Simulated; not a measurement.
# Ag2F2Ba2, PBEsol: a self-consistent calculation at fixed positions

Program: an electronic-structure code (development build), plane waves with its own PAW datasets. The cell is a known structure type with other elements put in, at an estimated volume. It was generated, and needn't be a real material.

## Input

Lengths are in Å, energies in eV and positions fractional. Keys for the starting density, mixing and convergence are left out.

```yaml
crystal:
  lattice:
    - [2.271817, 3.934897, 0.0]
    - [-2.271817, 3.934897, 0.0]
    - [0.0, 0.0, 8.62041]
  atoms:
    - { symbol: Ag, position: [0.0, 0.0, 0.0] }
    - { symbol: Ag, position: [0.0, 0.0, 0.5] }
    - { symbol: F, position: [0.3333, 0.3334, 0.75] }
    - { symbol: F, position: [0.6666, 0.6667, 0.25] }
    - { symbol: Ba, position: [0.3333, 0.3334, 0.25] }
    - { symbol: Ba, position: [0.6666, 0.6667, 0.75] }
kpoints:
  mp_grid: { grid: [5, 5, 2], shift: [0.0, 0.0, 0.5] }
magnetization:
  spin_polarized: false
scf:
  occupations: { method: cold, width: 0.0559 }
  lower_state_search: "off"
hamiltonian:
  pseudopotentials: { kind: paw }
  xc: pbesol
basis:
  ecutwfc: 420
```

## Result

- Free energy: -28375.0850 eV per cell, -4729.1808 eV per atom (its zero depends on the PAW datasets)
- Energy extrapolated to zero smearing: -28375.0850 eV per cell
- Valence electrons: 72
- k-points at the start of the run: 9
- Spin: not polarised

Electrons near each atom are the smooth valence density's integral over a sphere (radii in Å: Ag 1.40, F 0.96, Ba 1.40). The spheres may overlap, only waves up to 11 Å⁻¹ are summed, and the values aren't ionic charges.

| Atom | Electrons |
|---|---|
| Ag 1 | 18.02 |
| Ag 2 | 18.02 |
| F 3 | 6.66 |
| F 4 | 6.66 |
| Ba 5 | 7.35 |
| Ba 6 | 7.35 |

Long-wave Fourier components of the smooth valence density, as its integral over the cell times exp(-iG·r), in electrons:

| h k l | d, Å | Re | Im |
|---|---|---|---|
| 0 0 2 | 4.310 | 7.00 | 0.00 |
| 0 1 0 | 3.935 | 18.5 | 0.00 |
| 1 0 0 | 3.935 | 18.5 | 0.00 |
| 1 1 0 | 3.935 | 18.5 | 0.00 |
| 0 1 1 | 3.580 | 2.55 | 0.00 |
| 0 1 -1 | 3.580 | -2.55 | 0.00 |
| 1 0 1 | 3.580 | 2.55 | 0.00 |
| 1 0 -1 | 3.580 | -2.55 | 0.00 |
| 1 1 1 | 3.580 | -2.55 | 0.00 |
| 1 1 -1 | 3.580 | 2.55 | 0.00 |
| 0 1 2 | 2.906 | 33.4 | 0.00 |
| 0 1 -2 | 2.906 | 33.4 | 0.00 |
| 1 0 2 | 2.906 | 33.4 | 0.00 |
| 1 0 -2 | 2.906 | 33.4 | 0.00 |

This state isn't known to be the ground state.
